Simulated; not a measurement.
# Sr2S2Cu2F2, PBE +U: a self-consistent calculation at fixed positions

Program: an electronic-structure code (development build), plane waves with its own PAW datasets. The cell matches entry 1528746 of the Crystallography Open Database, at 1.029 times its volume per atom.

## Input

Lengths are in Å, energies in eV and positions fractional. Keys for the starting density, mixing and convergence are left out.

```yaml
crystal:
  lattice:
    - [3.99418455, 0.0, 0.0]
    - [0.0, 3.99418455, 0.0]
    - [0.0, 0.0, 8.74257937]
  atoms:
    - { symbol: Sr, position: [0.25, 0.25, 0.1677] }
    - { symbol: Sr, position: [0.75, 0.75, 0.8323] }
    - { symbol: S, position: [0.25, 0.25, 0.6648] }
    - { symbol: S, position: [0.75, 0.75, 0.3352] }
    - { symbol: Cu, position: [0.25, 0.75, 0.0], spin: 1.0 }
    - { symbol: Cu, position: [0.75, 0.25, 0.0], spin: -1.0 }
    - { symbol: F, position: [0.25, 0.75, 0.5] }
    - { symbol: F, position: [0.75, 0.25, 0.5] }
kpoints:
  mp_grid: { grid: [5, 5, 2], shift: [0.5, 0.5, 0.0] }
magnetization:
  spin_polarized: true
scf:
  occupations: { method: fermi_dirac, width: 0.0362 }
hamiltonian:
  pseudopotentials: { kind: paw }
  xc: pbe
  hubbard:
    projectors: all-electron-ortho-atomic
    sites: [{ species: Cu, l: d, u_eff: 2.18 }]
basis:
  ecutwfc: 420
```

## Result

- Free energy: -23750.8988 eV per cell, -2968.8624 eV per atom (its zero depends on the PAW datasets)
- Energy extrapolated to zero smearing: -23750.8913 eV per cell
- Valence electrons: 84
- k-points at the start of the run: 12
- Spin: collinear
- Total spin moment of the cell: about -3.6 μB

Electrons near each atom are the smooth valence density's integral over a sphere (radii in Å: Sr 1.40, S 1.32, Cu 1.40, F 0.96). The spheres may overlap, only waves up to 11 Å⁻¹ are summed, and the values aren't ionic charges. The spin moments are the program's own, from other spheres that don't overlap.

| Atom | Electrons | Spin moment, μB |
|---|---|---|
| Sr 1 | 8.40 | -0.03 |
| Sr 2 | 8.40 | -0.03 |
| S 3 | 4.91 | -0.86 |
| S 4 | 4.91 | -0.86 |
| Cu 5 | 18.73 | -0.07 |
| Cu 6 | 18.73 | -0.07 |
| F 7 | 6.54 | -0.45 |
| F 8 | 6.54 | -0.45 |

Long-wave Fourier components of the smooth valence density, as its integral over the cell times exp(-iG·r), in electrons:

| h k l | d, Å | Re | Im |
|---|---|---|---|
| 0 0 1 | 8.743 | 26.2 | 0.00 |
| 0 0 2 | 4.371 | 35.2 | 0.00 |
| 0 1 1 | 3.633 | -3.98 | 0.00 |
| 0 1 -1 | 3.633 | 3.98 | 0.00 |
| 1 0 1 | 3.633 | -3.98 | 0.00 |
| 1 0 -1 | 3.633 | 3.98 | 0.00 |
| 0 1 2 | 2.949 | -12.0 | 0.00 |
| 0 1 -2 | 2.949 | 12.0 | 0.00 |
| 1 0 2 | 2.949 | -12.0 | 0.00 |
| 1 0 -2 | 2.949 | 12.0 | 0.00 |
| 0 0 3 | 2.914 | 13.9 | 0.00 |
| 1 1 0 | 2.824 | 25.7 | 0.00 |
| 1 -1 0 | 2.824 | -25.7 | 0.00 |
| 1 1 1 | 2.688 | 15.4 | 0.00 |

This state isn't known to be the ground state.
